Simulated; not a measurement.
# O8Nb2B2, r2SCAN: a self-consistent calculation at fixed positions

Program: an electronic-structure code (development build), plane waves with its own PAW datasets. The cell is a known structure type with other elements put in, at an estimated volume. It was generated, and needn't be a real material.

## Input

Lengths are in Å, energies in eV and positions fractional. Keys for the starting density, mixing and convergence are left out.

```yaml
crystal:
  lattice:
    - [-3.074404, 3.074404, 2.714659]
    - [3.074404, -3.074404, 2.714659]
    - [3.074404, 3.074404, -2.714659]
  atoms:
    - { symbol: O, position: [0.49, 0.32, 0.17] }
    - { symbol: O, position: [0.07, 0.4, 0.33] }
    - { symbol: O, position: [0.15, 0.32, 0.83] }
    - { symbol: O, position: [0.07, 0.74, 0.67] }
    - { symbol: O, position: [0.26, 0.93, 0.33] }
    - { symbol: O, position: [0.68, 0.51, 0.83] }
    - { symbol: O, position: [0.6, 0.93, 0.67] }
    - { symbol: O, position: [0.68, 0.85, 0.17] }
    - { symbol: Nb, position: [0.0, 0.0, 0.0] }
    - { symbol: Nb, position: [0.75, 0.25, 0.5] }
    - { symbol: B, position: [0.5, 0.5, 0.0] }
    - { symbol: B, position: [0.25, 0.75, 0.5] }
kpoints:
  mp_grid: { grid: [5, 5, 4], shift: [0.5, 0.5, 0.5] }
magnetization:
  spin_polarized: false
scf:
  occupations: { method: fermi_dirac }
  lower_state_search: "off"
hamiltonian:
  pseudopotentials: { kind: paw }
  xc: r2scan
basis:
  ecutwfc: 500
```

## Result

- Free energy: -14001.1545 eV per cell, -1166.7629 eV per atom (its zero depends on the PAW datasets)
- Energy extrapolated to zero smearing: -14001.1545 eV per cell
- Valence electrons: 80
- k-points at the start of the run: 30
- Spin: not polarised

Electrons near each atom are the smooth valence density's integral over a sphere (radii in Å: O 0.95, Nb 1.40, B 1.15). The spheres may overlap, only waves up to 11 Å⁻¹ are summed, and the values aren't ionic charges.

| Atom | Electrons |
|---|---|
| O 1 | 5.99 |
| O 2 | 5.99 |
| O 3 | 5.99 |
| O 4 | 5.99 |
| O 5 | 5.99 |
| O 6 | 5.99 |
| O 7 | 5.99 |
| O 8 | 5.99 |
| Nb 9 | 11.95 |
| Nb 10 | 11.95 |
| B 11 | 5.60 |
| B 12 | 5.60 |

Long-wave Fourier components of the smooth valence density, as its integral over the cell times exp(-iG·r), in electrons:

| h k l | d, Å | Re | Im |
|---|---|---|---|
| 0 1 0 | 4.070 | 5.17 | -5.17 |
| 0 1 -1 | 4.070 | 5.17 | 5.17 |
| 1 0 0 | 4.070 | 5.17 | 5.17 |
| 1 0 -1 | 4.070 | 5.17 | -5.17 |
| 1 -1 1 | 3.074 | 24.3 | 0.00 |
| 1 -1 -1 | 3.074 | 24.3 | 0.00 |
| 1 -2 0 | 2.453 | -2.58 | 2.58 |
| 1 -2 1 | 2.453 | -2.58 | -2.58 |
| 2 -1 0 | 2.453 | -2.58 | 2.58 |
| 0 1 1 | 2.453 | -2.58 | -2.58 |
| 0 1 -2 | 2.453 | -2.58 | 2.58 |
| 1 0 1 | 2.453 | -2.58 | 2.58 |
| 1 0 -2 | 2.453 | -2.58 | -2.58 |
| 2 -1 -1 | 2.453 | -2.58 | -2.58 |

This state isn't known to be the ground state.
